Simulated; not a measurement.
# MnBaCs2F6, RPBE: a self-consistent calculation at fixed positions

Program: an electronic-structure code (development build), plane waves with its own PAW datasets. The cell is a known structure type with other elements put in, then strained and with its atoms displaced. It was generated, and needn't be a real material.

## Input

Lengths are in Å, energies in eV and positions fractional. Keys for the starting density, mixing and convergence are left out.

```yaml
crystal:
  lattice:
    - [-0.02788, 4.679054, 4.673889]
    - [4.731066, -0.040422, 4.686431]
    - [4.688175, 4.648705, 0.002469]
  atoms:
    - { symbol: Mn, position: [0.981277, 0.021307, 0.001766] }
    - { symbol: Ba, position: [0.50688, 0.51292, 0.48555] }
    - { symbol: Cs, position: [0.25637, 0.251129, 0.211447] }
    - { symbol: Cs, position: [0.748818, 0.757479, 0.750344] }
    - { symbol: F, position: [0.250317, 0.168305, 0.757033] }
    - { symbol: F, position: [0.825254, 0.780011, 0.186545] }
    - { symbol: F, position: [0.759343, 0.231313, 0.240385] }
    - { symbol: F, position: [0.236557, 0.754323, 0.830877] }
    - { symbol: F, position: [0.209067, 0.750047, 0.210364] }
    - { symbol: F, position: [0.808738, 0.211947, 0.788275] }
kpoints:
  mp_grid: { grid: [4, 4, 4], shift: [0.0, 0.0, 0.5] }
magnetization:
  spin_polarized: false
scf:
  occupations: { method: fermi_dirac }
  lower_state_search: "off"
hamiltonian:
  pseudopotentials: { kind: paw }
  xc: rpbe
basis:
  ecutwfc: 420
```

## Result

- Free energy: -26094.5281 eV per cell, -2609.4528 eV per atom (its zero depends on the PAW datasets)
- Energy extrapolated to zero smearing: -26094.3959 eV per cell
- Valence electrons: 85
- k-points at the start of the run: 32
- Spin: not polarised

Electrons near each atom are the smooth valence density's integral over a sphere (radii in Å: Mn 1.40, Ba 1.40, Cs 1.40, F 0.96). The spheres may overlap, only waves up to 11 Å⁻¹ are summed, and the values aren't ionic charges.

| Atom | Electrons |
|---|---|
| Mn 1 | 15.12 |
| Ba 2 | 7.35 |
| Cs 3 | 6.71 |
| Cs 4 | 6.71 |
| F 5 | 6.70 |
| F 6 | 6.74 |
| F 7 | 6.70 |
| F 8 | 6.69 |
| F 9 | 6.70 |
| F 10 | 6.76 |

Long-wave Fourier components of the smooth valence density, as its integral over the cell times exp(-iG·r), in electrons:

| h k l | d, Å | Re | Im |
|---|---|---|---|
| 0 1 0 | 5.458 | 13.5 | -0.20 |
| 1 0 0 | 5.439 | 14.0 | 0.80 |
| 1 1 1 | 5.396 | 19.0 | -0.04 |
| 0 0 1 | 5.393 | 17.6 | -0.87 |
| 0 1 1 | 4.723 | 20.5 | 5.27 |
| 1 0 1 | 4.684 | 22.0 | -2.40 |
| 1 1 0 | 4.679 | 22.4 | 1.89 |
| 1 -1 0 | 3.351 | 10.8 | 0.70 |
| 1 2 1 | 3.329 | 13.5 | -0.84 |
| 1 0 -1 | 3.319 | 13.4 | 0.87 |
| 0 1 -1 | 3.314 | 12.3 | -1.17 |
| 2 1 1 | 3.307 | 15.2 | 0.54 |
| 1 1 2 | 3.301 | 14.7 | 7.43 |
| 0 2 1 | 2.858 | 5.50 | 0.31 |

This state isn't known to be the ground state.
